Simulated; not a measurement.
# CH4, a composed functional: a self-consistent calculation at fixed positions

Program: an electronic-structure code (development build), plane waves with its own PAW datasets. The system is an isolated atom, molecule or cluster in a periodic box.

## Input

Lengths are in Å, energies in eV and positions fractional. Keys for the starting density, mixing and convergence are left out.

```yaml
crystal:
  lattice:
    - [13.161831, 0.0, 0.0]
    - [0.0, 13.085625, 0.0]
    - [0.0, 0.0, 12.845255]
  atoms:
    - { symbol: C, position: [0.481684367, 0.483683945, 0.501188925] }
    - { symbol: H, position: [0.465028466, 0.566050416, 0.473197983] }
    - { symbol: H, position: [0.474096016, 0.433949584, 0.442069978] }
    - { symbol: H, position: [0.568562941, 0.488321627, 0.523441929] }
    - { symbol: H, position: [0.431437059, 0.482369925, 0.557930022] }
kpoints:
  mp_grid: { grid: [1, 1, 1], shift: [0.0, 0.0, 0.0] }
magnetization:
  spin_polarized: false
scf:
  occupations: { method: fermi_dirac, width: 0.0277 }
  lower_state_search: "off"
hamiltonian:
  pseudopotentials: { kind: paw }
  xc: { exchange: r2scan, correlation: pbe }
basis:
  ecutwfc: 500
```

## Result

- Free energy: -316.5347 eV per cell, -63.3069 eV per atom (its zero depends on the PAW datasets)
- Energy extrapolated to zero smearing: -316.5347 eV per cell
- Valence electrons: 8
- k-points at the start of the run: 1
- Spin: not polarised

Electrons near each atom are the smooth valence density's integral over a sphere (radii in Å: C 1.06, H 0.66). The spheres may overlap, only waves up to 11 Å⁻¹ are summed, and the values aren't ionic charges.

| Atom | Electrons |
|---|---|
| C 1 | 4.67 |
| H 2 | 0.81 |
| H 3 | 0.99 |
| H 4 | 0.78 |
| H 5 | 1.02 |

Long-wave Fourier components of the smooth valence density, as its integral over the cell times exp(-iG·r), in electrons:

| h k l | d, Å | Re | Im |
|---|---|---|---|
| 1 0 0 | 13.162 | -7.57 | -0.81 |
| 0 1 0 | 13.086 | -7.61 | -0.58 |
| 0 0 1 | 12.845 | -7.64 | 0.01 |
| 1 1 0 | 9.280 | 7.16 | 1.31 |
| 1 -1 0 | 9.280 | 7.24 | 0.21 |
| 1 0 1 | 9.193 | 7.23 | 0.78 |
| 1 0 -1 | 9.193 | 7.25 | 0.74 |
| 0 1 1 | 9.167 | 7.27 | 0.50 |
| 0 1 -1 | 9.167 | 7.28 | 0.58 |
| 1 1 1 | 7.522 | -6.84 | -1.22 |
| 1 1 -1 | 7.522 | -6.87 | -1.24 |
| 1 -1 1 | 7.522 | -6.93 | -0.18 |
| 1 -1 -1 | 7.522 | -6.92 | -0.21 |
| 2 0 0 | 6.581 | 6.42 | 1.48 |

This state isn't known to be the ground state.
